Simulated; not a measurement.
# Te2LuCs, a composed functional: a self-consistent calculation at fixed positions

Program: an electronic-structure code (development build), plane waves with its own PAW datasets. The cell is a known structure type with other elements put in, then strained and with its atoms displaced. It was generated, and needn't be a real material.

## Input

Lengths are in Å, energies in eV and positions fractional. Keys for the starting density, mixing and convergence are left out.

```yaml
crystal:
  lattice:
    - [4.313044, -0.030123, -0.012941]
    - [-2.182609, 3.634577, 0.028858]
    - [-0.007276, -2.36373, 8.015969]
  atoms:
    - { symbol: Te, position: [0.250889, 0.447444, 0.685866] }
    - { symbol: Te, position: [0.728711, 0.542863, 0.338296] }
    - { symbol: Lu, position: [0.501321, 0.0048, 0.490914] }
    - { symbol: Cs, position: [0.004044, 0.069298, 0.998052] }
kpoints:
  mp_grid: { grid: [5, 5, 3], shift: [0.0, 0.5, 0.5] }
magnetization:
  spin_polarized: false
scf:
  occupations: { method: fermi_dirac, width: 0.0427 }
  lower_state_search: "off"
hamiltonian:
  pseudopotentials: { kind: paw }
  xc: { exchange: r2scan, correlation: pbesol }
basis:
  ecutwfc: 500
```

## Result

- Free energy: -34465.0623 eV per cell, -8616.2656 eV per atom (its zero depends on the PAW datasets)
- Energy extrapolated to zero smearing: -34465.0623 eV per cell
- Valence electrons: 66
- k-points at the start of the run: 38
- Spin: not polarised

Electrons near each atom are the smooth valence density's integral over a sphere (radii in Å: Te 1.40, Lu 1.40, Cs 1.40). The spheres may overlap, only waves up to 11 Å⁻¹ are summed, and the values aren't ionic charges.

| Atom | Electrons |
|---|---|
| Te 1 | 14.40 |
| Te 2 | 14.51 |
| Lu 3 | 23.09 |
| Cs 4 | 6.74 |

Long-wave Fourier components of the smooth valence density, as its integral over the cell times exp(-iG·r), in electrons:

| h k l | d, Å | Re | Im |
|---|---|---|---|
| 0 0 1 | 8.030 | -29.4 | -0.17 |
| 0 0 2 | 4.015 | 10.8 | 4.39 |
| 1 -1 0 | 3.691 | -7.15 | 1.55 |
| 1 0 0 | 3.640 | -16.4 | -0.04 |
| 0 1 -1 | 3.572 | -11.2 | 0.32 |
| 1 -1 1 | 3.550 | 0.79 | 4.02 |
| 1 0 -1 | 3.520 | 4.36 | -3.93 |
| 0 1 0 | 3.478 | 1.68 | -2.83 |
| 1 -1 -1 | 3.186 | 34.0 | 2.16 |
| 1 0 1 | 3.143 | 39.1 | 0.58 |
| 0 1 -2 | 3.085 | 35.2 | -1.09 |
| 1 -1 2 | 2.932 | -4.02 | -2.33 |
| 1 0 -2 | 2.924 | 1.44 | 5.34 |
| 0 1 1 | 2.911 | -1.45 | -2.18 |

This state isn't known to be the ground state.
